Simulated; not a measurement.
# TlCs2F6H, LDA: a self-consistent calculation at fixed positions

Program: an electronic-structure code (development build), plane waves with its own PAW datasets. The cell is a known structure type with other elements put in, then strained and with its atoms displaced. It was generated, and needn't be a real material.

## Input

Lengths are in Å, energies in eV and positions fractional. Keys for the starting density, mixing and convergence are left out.

```yaml
crystal:
  lattice:
    - [0.002577, 4.602899, 4.60131]
    - [4.597618, 0.003333, 4.600554]
    - [4.5998, 4.604325, 0.001151]
  atoms:
    - { symbol: Tl, position: [0.501286, 0.49102, 0.502975] }
    - { symbol: Cs, position: [0.25476, 0.250533, 0.243701] }
    - { symbol: Cs, position: [0.751331, 0.744755, 0.754753] }
    - { symbol: F, position: [0.787681, 0.221305, 0.211352] }
    - { symbol: F, position: [0.225166, 0.778908, 0.216559] }
    - { symbol: F, position: [0.217232, 0.791708, 0.786981] }
    - { symbol: F, position: [0.794056, 0.229939, 0.769028] }
    - { symbol: F, position: [0.222754, 0.22228, 0.772461] }
    - { symbol: F, position: [0.778648, 0.780051, 0.222337] }
    - { symbol: H, position: [0.012459, 0.001388, 0.989753] }
kpoints:
  mp_grid: { grid: [4, 4, 4], shift: [0.0, 0.0, 0.0] }
magnetization:
  spin_polarized: false
scf:
  occupations: { method: gaussian, width: 0.0177 }
  lower_state_search: "off"
hamiltonian:
  pseudopotentials: { kind: paw }
  xc: lda
basis:
  ecutwfc: 420
```

## Result

- Free energy: -26933.0505 eV per cell, -2693.3051 eV per atom (its zero depends on the PAW datasets)
- Energy extrapolated to zero smearing: -26933.0502 eV per cell
- Valence electrons: 74
- k-points at the start of the run: 36
- Spin: not polarised

Electrons near each atom are the smooth valence density's integral over a sphere (radii in Å: Tl 1.40, Cs 1.40, F 0.96, H 0.66). The spheres may overlap, only waves up to 11 Å⁻¹ are summed, and the values aren't ionic charges.

| Atom | Electrons |
|---|---|
| Tl 1 | 10.87 |
| Cs 2 | 6.66 |
| Cs 3 | 6.66 |
| F 4 | 6.52 |
| F 5 | 6.52 |
| F 6 | 6.52 |
| F 7 | 6.52 |
| F 8 | 6.53 |
| F 9 | 6.52 |
| H 10 | 0.22 |

Long-wave Fourier components of the smooth valence density, as its integral over the cell times exp(-iG·r), in electrons:

| h k l | d, Å | Re | Im |
|---|---|---|---|
| 1 1 1 | 5.314 | -0.81 | -0.57 |
| 0 0 1 | 5.312 | -1.67 | 0.35 |
| 1 0 0 | 5.310 | -1.53 | -0.17 |
| 0 1 0 | 5.309 | -2.34 | -0.75 |
| 1 0 1 | 4.602 | 12.8 | 0.10 |
| 1 1 0 | 4.600 | 12.6 | -1.25 |
| 0 1 1 | 4.597 | 13.2 | 0.93 |
| 2 1 1 | 3.254 | 5.17 | 0.30 |
| 1 1 2 | 3.254 | 5.36 | 0.82 |
| 0 1 -1 | 3.253 | 4.47 | 1.12 |
| 1 2 1 | 3.252 | 5.19 | 0.91 |
| 1 0 -1 | 3.252 | 4.96 | -0.91 |
| 1 -1 0 | 3.251 | 5.09 | -0.63 |
| 2 1 2 | 2.776 | -7.03 | 0.19 |

This state isn't known to be the ground state.
